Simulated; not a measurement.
# Sm2Cl4, PBE +U: a self-consistent calculation at fixed positions

Program: an electronic-structure code (development build), plane waves with its own PAW datasets. The cell is a known structure type with other elements put in, at an estimated volume. It was generated, and needn't be a real material.

## Input

Lengths are in Å, energies in eV and positions fractional. Keys for the starting density, mixing and convergence are left out.

```yaml
crystal:
  lattice:
    - [3.53585999, 3.53585999, 0.0]
    - [-3.53585999, 3.53585999, 0.0]
    - [0.0, 0.0, 7.07171999]
  atoms:
    - { symbol: Sm, position: [0.0, 0.0, 0.0], spin: 6.0 }
    - { symbol: Sm, position: [0.5, 0.5, 0.5], spin: 6.0 }
    - { symbol: Cl, position: [0.5, 0.0, 0.25] }
    - { symbol: Cl, position: [0.0, 0.5, 0.75] }
    - { symbol: Cl, position: [0.5, 0.0, 0.75] }
    - { symbol: Cl, position: [0.0, 0.5, 0.25] }
kpoints:
  mp_grid: { grid: [4, 4, 3], shift: [0.5, 0.5, 0.0] }
magnetization:
  spin_polarized: true
scf:
  occupations: { method: fermi_dirac, width: 0.0751 }
hamiltonian:
  pseudopotentials: { kind: paw }
  xc: pbe
  hubbard:
    projectors: all-electron-ortho-atomic
    sites: [{ species: Sm, l: f, u_eff: 3.6 }]
basis:
  ecutwfc: 420
```

## Result

- Free energy: -20820.8498 eV per cell, -3470.1416 eV per atom (its zero depends on the PAW datasets)
- Energy extrapolated to zero smearing: -20820.8498 eV per cell
- Valence electrons: 60
- k-points at the start of the run: 6
- Spin: collinear
- Total spin moment of the cell: about 12.0 μB

Electrons near each atom are the smooth valence density's integral over a sphere (radii in Å: Sm 1.40, Cl 1.28). The spheres may overlap, only waves up to 11 Å⁻¹ are summed, and the values aren't ionic charges. The spin moments are the program's own, from other spheres that don't overlap.

| Atom | Electrons | Spin moment, μB |
|---|---|---|
| Sm 1 | 13.72 | 5.89 |
| Sm 2 | 13.72 | 5.89 |
| Cl 3 | 6.25 | -0.01 |
| Cl 4 | 6.25 | -0.01 |
| Cl 5 | 6.25 | -0.01 |
| Cl 6 | 6.25 | -0.01 |

Long-wave Fourier components of the smooth valence density, as the integral over the cell of the density times exp(-iG·r), in electrons:

| h k l | d, Å | Re | Im |
|---|---|---|---|
| 0 1 1 | 4.083 | 22.2 | 0.00 |
| 0 1 -1 | 4.083 | 22.2 | 0.00 |
| 1 0 1 | 4.083 | 22.2 | 0.00 |
| 1 0 -1 | 4.083 | 22.2 | 0.00 |
| 0 0 2 | 3.536 | 2.88 | 0.00 |
| 1 1 0 | 3.536 | 2.88 | 0.00 |
| 1 -1 0 | 3.536 | 2.88 | 0.00 |
| 1 1 2 | 2.500 | 25.0 | 0.00 |
| 1 1 -2 | 2.500 | 25.0 | 0.00 |
| 1 -1 2 | 2.500 | 25.0 | 0.00 |
| 1 -1 -2 | 2.500 | 25.0 | 0.00 |
| 0 2 0 | 2.500 | 25.0 | 0.00 |
| 2 0 0 | 2.500 | 25.0 | 0.00 |
| 0 1 3 | 2.132 | 11.8 | 0.00 |

This state isn't known to be the ground state. An open f shell has many self-consistent states, and a run often ends in a higher one.
